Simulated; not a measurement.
# SnGeRu2Yb, a composed functional: a self-consistent calculation at fixed positions

Program: an electronic-structure code (development build), plane waves with its own PAW datasets. The cell is a crystal's, with a point defect. It was generated, and needn't be a real material.

## Input

Lengths are in Å, energies in eV and positions fractional. Keys for the starting density, mixing and convergence are left out.

```yaml
crystal:
  lattice:
    - [-0.011669, 4.460797, -0.000249]
    - [4.438118, -0.011669, -0.009661]
    - [2.224446, 2.224854, -5.158657]
  atoms:
    - { symbol: Sn, position: [0.358137, 0.364965, 0.323872], spin: 0.0 }
    - { symbol: Ge, position: [0.61913, 0.685744, 0.743873], spin: 0.0 }
    - { symbol: Ru, position: [0.717025, 0.168038, 0.518285], spin: 2.0 }
    - { symbol: Ru, position: [0.244808, 0.785217, 0.486906], spin: 2.0 }
    - { symbol: Yb, position: [0.0017, 0.08986, 0.931004], spin: 1.0 }
kpoints:
  mp_grid: { grid: [3, 3, 2], shift: [0, 0, 0] }
magnetization:
  spin_polarized: true
scf:
  occupations: { method: fermi_dirac }
hamiltonian:
  pseudopotentials: { kind: paw }
  xc:
    exchange: pbe
    correlation: pbe
    exx: { coeff: 0.323, omega: 0.183 }
basis:
  ecutwfc: 420
```

## Result

The hybrid ran on the mesh above. Its free energy and density were then corrected to a 5×5×4 mesh, by adding the change that a PBE run showed between the two meshes.

- Free energy: -35879.7702 eV per cell, -7175.9540 eV per atom (its zero depends on the PAW datasets)
- Valence electrons: 84
- k-points at the start of the run: 10
- Spin: collinear
- Total spin moment of the cell: about 0.1 μB

Electrons near each atom are the smooth valence density's integral over a sphere (radii in Å: Sn 1.40, Ge 1.40, Ru 1.40, Yb 1.40). The spheres may overlap, only waves up to 11 Å⁻¹ are summed, and the values aren't ionic charges. The spin moments are the program's own, from other spheres that don't overlap.

| Atom | Electrons | Spin moment, μB |
|---|---|---|
| Sn 1 | 12.93 | 0.00 |
| Ge 2 | 13.70 | 0.00 |
| Ru 3 | 15.81 | -0.01 |
| Ru 4 | 15.48 | 0.06 |
| Yb 5 | 22.08 | 0.00 |

Long-wave Fourier components of the smooth valence density, as its integral over the cell times exp(-iG·r), in electrons:

| h k l | d, Å | Re | Im |
|---|---|---|---|
| 0 0 1 | 5.154 | -13.6 | 11.0 |
| 1 0 1 | 4.094 | 5.68 | 8.58 |
| 1 0 0 | 4.094 | 2.42 | -0.73 |
| 0 1 1 | 4.083 | -1.34 | 1.24 |
| 0 1 0 | 4.070 | 13.8 | -6.29 |
| 1 -1 0 | 3.155 | 12.5 | 13.9 |
| 1 1 1 | 3.138 | 16.0 | -12.7 |
| 0 1 2 | 2.723 | 29.5 | -3.71 |
| 1 0 2 | 2.722 | 26.7 | 6.04 |
| 1 0 -1 | 2.722 | 31.1 | -1.43 |
| 0 1 -1 | 2.711 | 16.2 | -13.0 |
| 1 -1 -1 | 2.694 | 32.3 | -0.23 |
| 1 -1 1 | 2.687 | 17.6 | 13.5 |
| 1 1 2 | 2.684 | 28.4 | 11.7 |

This state isn't known to be the ground state.
